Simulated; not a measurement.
# Mg3Tl3Dy3, a composed functional: a self-consistent calculation at fixed positions

Program: an electronic-structure code (development build), plane waves with its own PAW datasets. The cell is a known structure type with other elements put in, then strained and with its atoms displaced. It was generated, and needn't be a real material.

## Input

Lengths are in Å, energies in eV and positions fractional. Keys for the starting density, mixing and convergence are left out.

```yaml
crystal:
  lattice:
    - [3.845936, 6.754486, 0.13485]
    - [-3.893605, 6.782008, 0.085205]
    - [0.030383, 0.077754, 4.717191]
  atoms:
    - { symbol: Mg, position: [0.757968, 0.255213, 0.506378] }
    - { symbol: Mg, position: [0.224929, 0.009434, 0.481567] }
    - { symbol: Mg, position: [0.027032, 0.77769, 0.47812] }
    - { symbol: Tl, position: [0.996877, 0.009261, 0.017419] }
    - { symbol: Tl, position: [0.650903, 0.663149, 0.525176] }
    - { symbol: Tl, position: [0.360856, 0.324013, 0.46189] }
    - { symbol: Dy, position: [0.434177, 0.556844, 0.967347] }
    - { symbol: Dy, position: [0.577736, 0.983304, 0.951439] }
    - { symbol: Dy, position: [0.989321, 0.412186, 0.028018] }
kpoints:
  mp_grid: { grid: [3, 3, 4], shift: [0.0, 0.0, 0.5] }
magnetization:
  spin_polarized: false
scf:
  occupations: { method: fermi_dirac }
hamiltonian:
  pseudopotentials: { kind: paw }
  xc: { exchange: r2scan, correlation: pbe }
basis:
  ecutwfc: 500
```

## Result

- Free energy: -71987.8066 eV per cell, -7998.6452 eV per atom (its zero depends on the PAW datasets)
- Energy extrapolated to zero smearing: -71987.3096 eV per cell
- Valence electrons: 129
- k-points at the start of the run: 18
- Spin: not polarised

Electrons near each atom are the smooth valence density's integral over a sphere (radii in Å: Mg 1.40, Tl 1.40, Dy 1.40). The spheres may overlap, only waves up to 11 Å⁻¹ are summed, and the values aren't ionic charges.

| Atom | Electrons |
|---|---|
| Mg 1 | 8.95 |
| Mg 2 | 8.89 |
| Mg 3 | 8.86 |
| Tl 4 | 11.48 |
| Tl 5 | 11.48 |
| Tl 6 | 11.44 |
| Dy 7 | 17.74 |
| Dy 8 | 17.70 |
| Dy 9 | 17.70 |

Long-wave Fourier components of the smooth valence density, as its integral over the cell times exp(-iG·r), in electrons:

| h k l | d, Å | Re | Im |
|---|---|---|---|
| 1 1 0 | 6.765 | 2.17 | -4.40 |
| 0 1 0 | 6.739 | -3.47 | -3.04 |
| 1 0 0 | 6.696 | -6.02 | 1.69 |
| 0 0 1 | 4.715 | 12.1 | 1.62 |
| 1 1 1 | 3.929 | -6.05 | -1.26 |
| 1 2 0 | 3.909 | -3.50 | 10.1 |
| 1 0 1 | 3.906 | -5.90 | -8.27 |
| 2 1 0 | 3.884 | 8.26 | -15.3 |
| 0 1 1 | 3.872 | -8.31 | 1.18 |
| 1 -1 0 | 3.869 | 5.46 | 9.18 |
| 0 1 -1 | 3.854 | 0.92 | -2.68 |
| 1 1 -1 | 3.810 | -6.12 | -1.60 |
| 1 0 -1 | 3.806 | 3.53 | 13.4 |
| 2 2 0 | 3.383 | 19.0 | 6.33 |

This state isn't known to be the ground state.
